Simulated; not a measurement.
# Li2PbSiS4, PBE: a self-consistent calculation at fixed positions

Program: an electronic-structure code (development build), plane waves with its own PAW datasets. The cell is strained, with displaced atoms. It was generated, and needn't be a real material.

## Input

Lengths are in Å, energies in eV and positions fractional. Keys for the starting density, mixing and convergence are left out.

```yaml
crystal:
  lattice:
    - [-3.273289, 3.278631, 3.937971]
    - [3.274325, -3.285984, 3.94498]
    - [3.285385, 3.29808, -3.944115]
  atoms:
    - { symbol: Li, position: [0.774083, 0.268576, 0.529377] }
    - { symbol: Li, position: [0.231919, 0.6901, 0.482726] }
    - { symbol: Pb, position: [0.515175, 0.521418, 0.030314] }
    - { symbol: Si, position: [0.987512, 0.031821, 0.062868] }
    - { symbol: S, position: [0.368715, 0.341188, 0.377765] }
    - { symbol: S, position: [0.629685, 0.017641, 0.976777] }
    - { symbol: S, position: [0.950127, 0.960101, 0.592205] }
    - { symbol: S, position: [0.040039, 0.644238, 0.977381] }
kpoints:
  mp_grid: { grid: [4, 4, 4], shift: [0.5, 0.0, 0.0] }
magnetization:
  spin_polarized: false
scf:
  occupations: { method: fermi_dirac }
  lower_state_search: "off"
hamiltonian:
  pseudopotentials: { kind: paw }
  xc: pbe
basis:
  ecutwfc: 420
```

## Result

- Free energy: -16566.1311 eV per cell, -2070.7664 eV per atom (its zero depends on the PAW datasets)
- Energy extrapolated to zero smearing: -16566.1311 eV per cell
- Valence electrons: 48
- k-points at the start of the run: 32
- Spin: not polarised

Electrons near each atom are the smooth valence density's integral over a sphere (radii in Å: Li 1.40, Pb 1.40, Si 1.40, S 1.32). The spheres may overlap, only waves up to 11 Å⁻¹ are summed, and the values aren't ionic charges.

| Atom | Electrons |
|---|---|
| Li 1 | 2.91 |
| Li 2 | 2.72 |
| Pb 3 | 11.78 |
| Si 4 | 3.79 |
| S 5 | 5.44 |
| S 6 | 5.49 |
| S 7 | 5.24 |
| S 8 | 5.33 |

Long-wave Fourier components of the smooth valence density, as its integral over the cell times exp(-iG·r), in electrons:

| h k l | d, Å | Re | Im |
|---|---|---|---|
| 0 1 -1 | 5.055 | -4.52 | 0.41 |
| 1 0 0 | 5.045 | -5.06 | 1.46 |
| 0 1 0 | 5.043 | -5.69 | 1.24 |
| 1 0 -1 | 5.042 | -5.15 | -1.31 |
| 0 0 1 | 4.653 | 9.45 | -1.95 |
| 1 -1 0 | 4.636 | 9.82 | 1.36 |
| 1 1 -1 | 3.942 | 0.61 | -0.33 |
| 1 -1 1 | 3.288 | 3.03 | -2.84 |
| 1 -1 -1 | 3.280 | 3.54 | 3.55 |
| 1 1 -2 | 3.009 | 12.8 | 10.9 |
| 1 1 0 | 3.006 | 10.5 | 7.27 |
| 0 2 -1 | 3.005 | 11.1 | -7.85 |
| 2 0 -1 | 3.001 | 10.9 | -8.32 |
| 0 1 -2 | 2.759 | -6.04 | 3.45 |

This state isn't known to be the ground state.
